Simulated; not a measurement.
# Pa2Rh6, PBE0: a self-consistent calculation at fixed positions

Program: an electronic-structure code (development build), plane waves with its own PAW datasets. The cell is a known structure type with other elements put in, then strained and with its atoms displaced. It was generated, and needn't be a real material.

## Input

Lengths are in Å, energies in eV and positions fractional. Keys for the starting density, mixing and convergence are left out.

```yaml
crystal:
  lattice:
    - [3.096582, 5.343008, 0.102992]
    - [-2.798846, 5.17111, 0.168297]
    - [-0.052067, 0.124879, 4.621558]
  atoms:
    - { symbol: Pa, position: [0.358159, 0.30879, 0.271454] }
    - { symbol: Pa, position: [0.651652, 0.676504, 0.740875] }
    - { symbol: Rh, position: [0.862754, 0.842295, 0.239303] }
    - { symbol: Rh, position: [0.162497, 0.667579, 0.727383] }
    - { symbol: Rh, position: [0.331924, 0.835286, 0.242762] }
    - { symbol: Rh, position: [0.15878, 0.137209, 0.767276] }
    - { symbol: Rh, position: [0.804944, 0.341835, 0.253579] }
    - { symbol: Rh, position: [0.695699, 0.108523, 0.751884] }
kpoints:
  mp_grid: { grid: [2, 2, 2], shift: [0, 0, 0] }
magnetization:
  spin_polarized: false
scf:
  occupations: { method: gaussian, width: 0.2879 }
hamiltonian:
  pseudopotentials: { kind: paw }
  xc: pbe0
basis:
  ecutwfc: 420
```

## Result

The hybrid ran on the mesh above. Its free energy and density were then corrected to a 4×4×4 mesh, by adding the change that a PBE run showed between the two meshes.

- Free energy: -65721.6529 eV per cell, -8215.2066 eV per atom (its zero depends on the PAW datasets)
- Valence electrons: 128
- k-points at the start of the run: 8
- Spin: not polarised

Electrons near each atom are the smooth valence density's integral over a sphere (radii in Å: Pa 1.40, Rh 1.40). The spheres may overlap, only waves up to 11 Å⁻¹ are summed, and the values aren't ionic charges.

| Atom | Electrons |
|---|---|
| Pa 1 | 9.62 |
| Pa 2 | 9.68 |
| Rh 3 | 16.35 |
| Rh 4 | 16.32 |
| Rh 5 | 16.39 |
| Rh 6 | 16.30 |
| Rh 7 | 16.32 |
| Rh 8 | 16.43 |

Long-wave Fourier components of the smooth valence density, as its integral over the cell times exp(-iG·r), in electrons:

| h k l | d, Å | Re | Im |
|---|---|---|---|
| 1 0 0 | 5.266 | 6.91 | 1.50 |
| 1 1 0 | 5.245 | 10.9 | 2.09 |
| 0 1 0 | 5.010 | 13.7 | 4.52 |
| 0 0 1 | 4.616 | -0.63 | -0.12 |
| 1 1 1 | 3.561 | -9.29 | -6.05 |
| 1 0 1 | 3.480 | 10.3 | 3.69 |
| 0 1 1 | 3.477 | 9.08 | 3.84 |
| 1 0 -1 | 3.463 | -9.07 | -2.24 |
| 1 1 -1 | 3.376 | 8.05 | 0.98 |
| 0 1 -1 | 3.319 | -3.26 | -5.20 |
| 2 1 0 | 3.086 | -11.6 | 5.06 |
| 1 -1 0 | 2.943 | -11.0 | -0.91 |
| 1 2 0 | 2.932 | -12.6 | 3.70 |
| 2 0 0 | 2.633 | -31.0 | 0.52 |

This state isn't known to be the ground state.
